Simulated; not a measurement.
# Ga3LaPd2, PBE: a self-consistent calculation at fixed positions

Program: an electronic-structure code (development build), plane waves with its own PAW datasets. The cell is strained, with displaced atoms. It was generated, and needn't be a real material.

## Input

Lengths are in Å, energies in eV and positions fractional. Keys for the starting density, mixing and convergence are left out.

```yaml
crystal:
  lattice:
    - [5.262601, -0.006458, 0.013136]
    - [-2.636893, 4.604269, 0.002147]
    - [0.010318, 0.007904, 4.174484]
  atoms:
    - { symbol: Ga, position: [0.529015, 0.026951, 0.466743] }
    - { symbol: Ga, position: [0.520876, 0.5377, 0.536397] }
    - { symbol: Ga, position: [0.982209, 0.491632, 0.490971] }
    - { symbol: La, position: [0.023206, 0.001158, 0.983424] }
    - { symbol: Pd, position: [0.283243, 0.675765, 0.03716] }
    - { symbol: Pd, position: [0.606678, 0.303892, 0.96028] }
kpoints:
  mp_grid: { grid: [4, 4, 4], shift: [0.0, 0.5, 0.0] }
magnetization:
  spin_polarized: false
scf:
  occupations: { method: fermi_dirac }
  lower_state_search: "off"
hamiltonian:
  pseudopotentials: { kind: paw }
  xc: pbe
basis:
  ecutwfc: 420
```

## Result

- Free energy: -31547.7023 eV per cell, -5257.9504 eV per atom (its zero depends on the PAW datasets)
- Energy extrapolated to zero smearing: -31547.6596 eV per cell
- Valence electrons: 86
- k-points at the start of the run: 32
- Spin: not polarised

Electrons near each atom are the smooth valence density's integral over a sphere (radii in Å: Ga 1.40, La 1.40, Pd 1.40). The spheres may overlap, only waves up to 11 Å⁻¹ are summed, and the values aren't ionic charges.

| Atom | Electrons |
|---|---|
| Ga 1 | 12.49 |
| Ga 2 | 12.40 |
| Ga 3 | 12.46 |
| La 4 | 8.37 |
| Pd 5 | 17.61 |
| Pd 6 | 17.70 |

Long-wave Fourier components of the smooth valence density, as its integral over the cell times exp(-iG·r), in electrons:

| h k l | d, Å | Re | Im |
|---|---|---|---|
| 0 1 0 | 4.601 | -15.4 | -0.63 |
| 1 -1 0 | 4.573 | -20.5 | -5.04 |
| 1 0 0 | 4.563 | -18.5 | -1.65 |
| 0 0 1 | 4.174 | 2.79 | 0.48 |
| 0 1 1 | 3.098 | 8.65 | -3.38 |
| 1 0 1 | 3.090 | -3.06 | -10.7 |
| 1 -1 1 | 3.087 | 4.99 | 1.36 |
| 0 1 -1 | 3.086 | -0.28 | 2.02 |
| 1 -1 -1 | 3.079 | -3.75 | -11.0 |
| 1 0 -1 | 3.071 | 5.64 | -6.62 |
| 1 -2 0 | 2.653 | 15.2 | -0.09 |
| 1 1 0 | 2.647 | 13.6 | 6.29 |
| 2 -1 0 | 2.631 | 11.2 | 8.51 |
| 0 2 0 | 2.300 | 11.6 | -6.87 |

This state isn't known to be the ground state.
